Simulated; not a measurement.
# In4Sr2As4, r2SCAN0: a self-consistent calculation at fixed positions

Program: an electronic-structure code (development build), plane waves with its own PAW datasets. The cell is strained, with displaced atoms. It was generated, and needn't be a real material.

## Input

Lengths are in Å, energies in eV and positions fractional. Keys for the starting density, mixing and convergence are left out.

```yaml
crystal:
  lattice:
    - [2.029993, 3.630511, 0.015296]
    - [-2.009132, 3.618467, 0.056808]
    - [-0.178056, 0.178559, 17.631711]
  atoms:
    - { symbol: In, position: [0.3248, 0.339372, 0.169043] }
    - { symbol: In, position: [0.656997, 0.664932, 0.674255] }
    - { symbol: In, position: [0.346661, 0.311931, 0.327027] }
    - { symbol: In, position: [0.677215, 0.636704, 0.825825] }
    - { symbol: Sr, position: [0.01097, 0.993542, 0.001599] }
    - { symbol: Sr, position: [0.013421, 0.961861, 0.506114] }
    - { symbol: As, position: [0.352608, 0.334455, 0.601675] }
    - { symbol: As, position: [0.683805, 0.650054, 0.108079] }
    - { symbol: As, position: [0.31923, 0.340128, 0.893706] }
    - { symbol: As, position: [0.663119, 0.66167, 0.392636] }
kpoints:
  mp_grid: { grid: [3, 3, 1], shift: [0, 0, 0] }
magnetization:
  spin_polarized: false
scf:
  occupations: { method: fermi_dirac }
hamiltonian:
  pseudopotentials: { kind: paw }
  xc: r2scan0
basis:
  ecutwfc: 500
```

## Result

The hybrid ran on the mesh above. Its free energy and density were then corrected to a 5×5×1 mesh, by adding the change that an r2SCAN run showed between the two meshes.

- Free energy: -49018.7257 eV per cell, -4901.8726 eV per atom (its zero depends on the PAW datasets)
- Valence electrons: 132
- k-points at the start of the run: 5
- Spin: not polarised

Electrons near each atom are the smooth valence density's integral over a sphere (radii in Å: In 1.40, Sr 1.40, As 1.40). The spheres may overlap, only waves up to 11 Å⁻¹ are summed, and the values aren't ionic charges.

| Atom | Electrons |
|---|---|
| In 1 | 11.57 |
| In 2 | 11.51 |
| In 3 | 11.52 |
| In 4 | 11.53 |
| Sr 5 | 8.10 |
| Sr 6 | 8.14 |
| As 7 | 14.32 |
| As 8 | 14.35 |
| As 9 | 14.29 |
| As 10 | 14.28 |

Long-wave Fourier components of the smooth valence density, as the integral over the cell of the density times exp(-iG·r), in electrons:

| h k l | d, Å | Re | Im |
|---|---|---|---|
| 0 0 1 | 17.626 | -0.03 | -0.05 |
| 0 0 2 | 8.813 | 4.20 | -0.95 |
| 0 0 3 | 5.875 | -1.25 | 0.11 |
| 0 0 4 | 4.407 | -44.6 | -2.69 |
| 1 1 0 | 3.624 | -26.8 | -0.24 |
| 1 1 1 | 3.564 | 0.91 | 0.71 |
| 1 0 0 | 3.537 | -28.3 | 0.04 |
| 1 1 -1 | 3.536 | -3.83 | -3.72 |
| 0 0 5 | 3.525 | -0.47 | 4.40 |
| 0 1 0 | 3.519 | -31.2 | -0.31 |
| 1 0 -1 | 3.473 | 5.52 | -0.25 |
| 0 1 1 | 3.469 | -4.24 | -2.46 |
| 1 0 1 | 3.462 | 1.48 | -0.54 |
| 0 1 -1 | 3.432 | 0.67 | -0.24 |

This state isn't known to be the ground state.
